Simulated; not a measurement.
# GeCu2Se4Cd, a composed functional: a self-consistent calculation at fixed positions

Program: an electronic-structure code (development build), plane waves with its own PAW datasets. The cell is strained, with displaced atoms. It was generated, and needn't be a real material.

## Input

Lengths are in Å, energies in eV and positions fractional. Keys for the starting density, mixing and convergence are left out.

```yaml
crystal:
  lattice:
    - [-0.035242, 5.980814, 0.000584]
    - [5.916331, -0.035242, 0.014453]
    - [2.926648, 2.972225, -5.614875]
  atoms:
    - { symbol: Ge, position: [0.51813, 0.547775, 0.96386] }
    - { symbol: Cu, position: [0.276198, 0.781806, 0.488186] }
    - { symbol: Cu, position: [0.724074, 0.255773, 0.52559] }
    - { symbol: Se, position: [0.432699, 0.397796, 0.727901] }
    - { symbol: Se, position: [0.567164, 0.126088, 0.253045] }
    - { symbol: Se, position: [0.867929, 0.900745, 0.680489] }
    - { symbol: Se, position: [0.147661, 0.593313, 0.275294] }
    - { symbol: Cd, position: [0.066563, 0.027635, 0.978709] }
kpoints:
  mp_grid: { grid: [4, 4, 3], shift: [0.0, 0.5, 0.0] }
magnetization:
  spin_polarized: false
scf:
  occupations: { method: gaussian, width: 0.2461 }
  lower_state_search: "off"
hamiltonian:
  pseudopotentials: { kind: paw }
  xc:
    exchange: { pbe: { weight: 1.0, kappa: 0.813, mu: 0.1892 } }
    correlation: { pbe: { weight: 1.0, beta: 0.0676 } }
basis:
  ecutwfc: 420
```

## Result

- Free energy: -47548.6782 eV per cell, -5943.5848 eV per atom (its zero depends on the PAW datasets)
- Energy extrapolated to zero smearing: -47548.6746 eV per cell
- Valence electrons: 136
- k-points at the start of the run: 24
- Spin: not polarised

Electrons near each atom are the smooth valence density's integral over a sphere (radii in Å: Ge 1.40, Cu 1.40, Se 1.40, Cd 1.40). The spheres may overlap, only waves up to 11 Å⁻¹ are summed, and the values aren't ionic charges.

| Atom | Electrons |
|---|---|
| Ge 1 | 12.93 |
| Cu 2 | 18.66 |
| Cu 3 | 18.72 |
| Se 4 | 15.29 |
| Se 5 | 15.10 |
| Se 6 | 15.08 |
| Se 7 | 15.00 |
| Cd 8 | 18.62 |

Long-wave Fourier components of the smooth valence density, as its integral over the cell times exp(-iG·r), in electrons:

| h k l | d, Å | Re | Im |
|---|---|---|---|
| 0 0 1 | 5.622 | -15.7 | 5.20 |
| 1 0 0 | 5.281 | -9.50 | -6.45 |
| 1 0 1 | 5.280 | -6.05 | -7.71 |
| 0 1 0 | 5.246 | 6.66 | -2.20 |
| 0 1 1 | 5.225 | 3.44 | -2.46 |
| 1 -1 0 | 4.231 | -5.00 | -6.16 |
| 1 1 1 | 4.181 | -6.11 | -0.34 |
| 1 -1 1 | 3.386 | 49.6 | 47.0 |
| 1 -1 -1 | 3.375 | 48.6 | -45.5 |
| 1 1 0 | 3.361 | 52.9 | 28.7 |
| 1 1 2 | 3.349 | 59.5 | -52.4 |
| 1 0 -1 | 3.176 | 15.5 | -5.53 |
| 1 0 2 | 3.176 | 23.2 | -3.83 |
| 0 1 -1 | 3.173 | -1.30 | -2.21 |

This state isn't known to be the ground state.
